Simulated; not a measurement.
# Br2N2Hf2Cl, PBE: a self-consistent calculation at fixed positions

Program: an electronic-structure code (development build), plane waves with its own PAW datasets. The cell is a crystal's, with a point defect. It was generated, and needn't be a real material.

## Input

Lengths are in Å, energies in eV and positions fractional. Keys for the starting density, mixing and convergence are left out.

```yaml
crystal:
  lattice:
    - [4.585648, 0.051998, 0.042418]
    - [0.04498, 3.908043, 0.087209]
    - [0.089072, 0.211698, 9.46934]
  atoms:
    - { symbol: Br, position: [0.215686, 0.214194, 0.317341] }
    - { symbol: Br, position: [0.738452, 0.688595, 0.642569] }
    - { symbol: "N", position: [0.279073, 0.245902, 0.942955] }
    - { symbol: "N", position: [0.794879, 0.726379, 0.014878] }
    - { symbol: Hf, position: [0.269786, 0.744444, 0.095842] }
    - { symbol: Hf, position: [0.71993, 0.222276, 0.899989] }
    - { symbol: Cl, position: [0.264711, 0.413321, 0.632776] }
kpoints:
  mp_grid: { grid: [4, 5, 2], shift: [0.5, 0.0, 0.0] }
magnetization:
  spin_polarized: false
scf:
  occupations: { method: fermi_dirac }
  lower_state_search: "off"
hamiltonian:
  pseudopotentials: { kind: paw }
  xc: pbe
basis:
  ecutwfc: 420
```

## Result

- Free energy: -38861.9154 eV per cell, -5551.7022 eV per atom (its zero depends on the PAW datasets)
- Energy extrapolated to zero smearing: -38861.8767 eV per cell
- Valence electrons: 83
- k-points at the start of the run: 20
- Spin: not polarised

Electrons near each atom are the smooth valence density's integral over a sphere (radii in Å: Br 1.40, N 1.02, Hf 1.40, Cl 1.28). The spheres may overlap, only waves up to 11 Å⁻¹ are summed, and the values aren't ionic charges.

| Atom | Electrons |
|---|---|
| Br 1 | 6.03 |
| Br 2 | 6.02 |
| N 3 | 4.77 |
| N 4 | 4.78 |
| Hf 5 | 23.59 |
| Hf 6 | 23.87 |
| Cl 7 | 6.17 |

Long-wave Fourier components of the smooth valence density, as its integral over the cell times exp(-iG·r), in electrons:

| h k l | d, Å | Re | Im |
|---|---|---|---|
| 0 0 1 | 9.461 | 38.5 | 5.83 |
| 0 0 2 | 4.731 | 17.2 | -3.92 |
| 1 0 0 | 4.584 | -6.00 | -5.49 |
| 1 0 1 | 4.155 | -29.6 | -0.65 |
| 1 0 -1 | 4.097 | 20.2 | 4.64 |
| 0 1 0 | 3.904 | -2.30 | -2.52 |
| 0 1 1 | 3.667 | 24.0 | -0.72 |
| 0 1 -1 | 3.554 | -14.5 | 3.68 |
| 1 0 2 | 3.322 | -31.2 | 0.98 |
| 1 0 -2 | 3.263 | 27.3 | 2.40 |
| 0 0 3 | 3.154 | 4.40 | 6.34 |
| 0 1 2 | 3.079 | 39.1 | 11.5 |
| 1 1 0 | 3.006 | 19.7 | 6.36 |
| 0 1 -2 | 2.948 | -37.0 | -4.72 |

This state isn't known to be the ground state.
